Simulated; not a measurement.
# Ti2O4, PBE: a self-consistent calculation at fixed positions

Program: an electronic-structure code (development build), plane waves with its own PAW datasets. The cell is strained, with displaced atoms. It was generated, and needn't be a real material.

## Input

Lengths are in Å, energies in eV and positions fractional. Keys for the starting density, mixing and convergence are left out.

```yaml
crystal:
  lattice:
    - [-1.79593354, 1.74523706, 4.68136526]
    - [1.81803851, -1.88211384, 4.74455674]
    - [1.855727, 1.9419073, -4.73577054]
  atoms:
    - { symbol: Ti, position: [0.99227018, 0.99730821, 0.98422224] }
    - { symbol: Ti, position: [0.78422288, 0.25458127, 0.52814763] }
    - { symbol: O, position: [0.16406585, 0.17391777, 0.00309559] }
    - { symbol: O, position: [0.92394159, 0.46696559, 0.53338752] }
    - { symbol: O, position: [0.58593259, 0.06131131, 0.50340866] }
    - { symbol: O, position: [0.82207569, 0.8248654, 0.00351689] }
kpoints:
  mp_grid: { grid: [5, 5, 7], shift: [0.0, 0.0, 0.0] }
magnetization:
  spin_polarized: false
scf:
  occupations: { method: fermi_dirac }
  lower_state_search: "off"
hamiltonian:
  pseudopotentials: { kind: paw }
  xc: pbe
basis:
  ecutwfc: 420
```

## Result

- Free energy: -7270.3817 eV per cell, -1211.7303 eV per atom (its zero depends on the PAW datasets)
- Energy extrapolated to zero smearing: -7270.3817 eV per cell
- Valence electrons: 48
- k-points at the start of the run: 88
- Spin: not polarised

Electrons near each atom are the smooth valence density's integral over a sphere (radii in Å: Ti 1.40, O 0.95). The spheres may overlap, only waves up to 11 Å⁻¹ are summed, and the values aren't ionic charges.

| Atom | Electrons |
|---|---|
| Ti 1 | 14.05 |
| Ti 2 | 13.27 |
| O 3 | 6.08 |
| O 4 | 6.01 |
| O 5 | 5.94 |
| O 6 | 5.96 |

Long-wave Fourier components of the smooth valence density, as its integral over the cell times exp(-iG·r), in electrons:

| h k l | d, Å | Re | Im |
|---|---|---|---|
| 1 1 -1 | 4.711 | 0.68 | -0.15 |
| 0 1 -1 | 3.466 | 11.1 | 11.1 |
| 0 1 0 | 3.428 | 11.9 | -10.5 |
| 1 0 -1 | 3.415 | 12.7 | -13.4 |
| 1 0 0 | 3.398 | 14.3 | 13.0 |
| 0 0 1 | 2.644 | 0.17 | 2.55 |
| 1 -1 0 | 2.560 | 0.31 | 1.25 |
| 1 2 -2 | 2.426 | -1.39 | 0.08 |
| 1 2 -1 | 2.393 | -1.73 | -1.83 |
| 2 1 -2 | 2.381 | -0.39 | -3.23 |
| 2 1 -1 | 2.356 | -2.97 | 1.09 |
| 2 2 -2 | 2.356 | 7.13 | -1.49 |
| 1 1 -2 | 2.323 | 3.25 | -0.98 |
| 1 1 0 | 2.289 | 2.09 | -0.59 |

This state isn't known to be the ground state.
